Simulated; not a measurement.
# Sb4B2Te6, r2SCAN: a self-consistent calculation at fixed positions

Program: an electronic-structure code (development build), plane waves with its own PAW datasets. The cell is a known structure type with other elements put in, at an estimated volume. It was generated, and needn't be a real material.

## Input

Lengths are in Å, energies in eV and positions fractional. Keys for the starting density, mixing and convergence are left out.

```yaml
crystal:
  lattice:
    - [4.784802, 4.623661, 0.0]
    - [4.784802, -4.623661, 0.0]
    - [3.398267, 0.0, -8.817355]
  atoms:
    - { symbol: Sb, position: [0.0956, 0.6534, 0.6431] }
    - { symbol: Sb, position: [0.3466, 0.9044, 0.8569] }
    - { symbol: Sb, position: [0.9044, 0.3466, 0.3569] }
    - { symbol: Sb, position: [0.6534, 0.0956, 0.1431] }
    - { symbol: B, position: [0.22, 0.78, 0.75] }
    - { symbol: B, position: [0.78, 0.22, 0.25] }
    - { symbol: Te, position: [0.1523, 0.8477, 0.25] }
    - { symbol: Te, position: [0.8477, 0.1523, 0.75] }
    - { symbol: Te, position: [0.346, 0.2414, 0.5181] }
    - { symbol: Te, position: [0.7586, 0.654, 0.9819] }
    - { symbol: Te, position: [0.654, 0.7586, 0.4819] }
    - { symbol: Te, position: [0.2414, 0.346, 0.0181] }
kpoints:
  mp_grid: { grid: [3, 3, 2], shift: [0.5, 0.5, 0.5] }
magnetization:
  spin_polarized: false
scf:
  occupations: { method: fermi_dirac }
  lower_state_search: "off"
hamiltonian:
  pseudopotentials: { kind: paw }
  xc: r2scan
basis:
  ecutwfc: 500
```

## Result

- Free energy: -68263.9004 eV per cell, -5688.6584 eV per atom (its zero depends on the PAW datasets)
- Energy extrapolated to zero smearing: -68263.7225 eV per cell
- Valence electrons: 162
- k-points at the start of the run: 6
- Spin: not polarised

Electrons near each atom are the smooth valence density's integral over a sphere (radii in Å: Sb 1.40, B 1.15, Te 1.40). The spheres may overlap, only waves up to 11 Å⁻¹ are summed, and the values aren't ionic charges.

| Atom | Electrons |
|---|---|
| Sb 1 | 13.28 |
| Sb 2 | 13.28 |
| Sb 3 | 13.28 |
| Sb 4 | 13.28 |
| B 5 | 3.40 |
| B 6 | 3.40 |
| Te 7 | 13.86 |
| Te 8 | 13.86 |
| Te 9 | 13.85 |
| Te 10 | 13.85 |
| Te 11 | 13.85 |
| Te 12 | 13.85 |

Long-wave Fourier components of the smooth valence density, as its integral over the cell times exp(-iG·r), in electrons:

| h k l | d, Å | Re | Im |
|---|---|---|---|
| 0 1 0 | 6.423 | 9.30 | 0.00 |
| 1 0 0 | 6.423 | 9.30 | 0.00 |
| 0 1 1 | 5.980 | -4.31 | 0.00 |
| 1 0 1 | 5.980 | 4.31 | 0.00 |
| 0 1 -1 | 4.651 | 13.4 | 0.00 |
| 1 0 -1 | 4.651 | -13.4 | 0.00 |
| 1 -1 0 | 4.624 | -16.4 | 0.00 |
| 1 1 0 | 4.465 | -13.3 | 0.00 |
| 0 0 2 | 4.409 | 8.49 | 0.00 |
| 0 1 2 | 4.173 | -31.5 | 0.00 |
| 1 0 2 | 4.173 | -31.5 | 0.00 |
| 1 -1 1 | 4.095 | -5.06 | 0.00 |
| 1 -1 -1 | 4.095 | 5.06 | 0.00 |
| 1 1 2 | 3.920 | -17.6 | 0.00 |

This state isn't known to be the ground state.
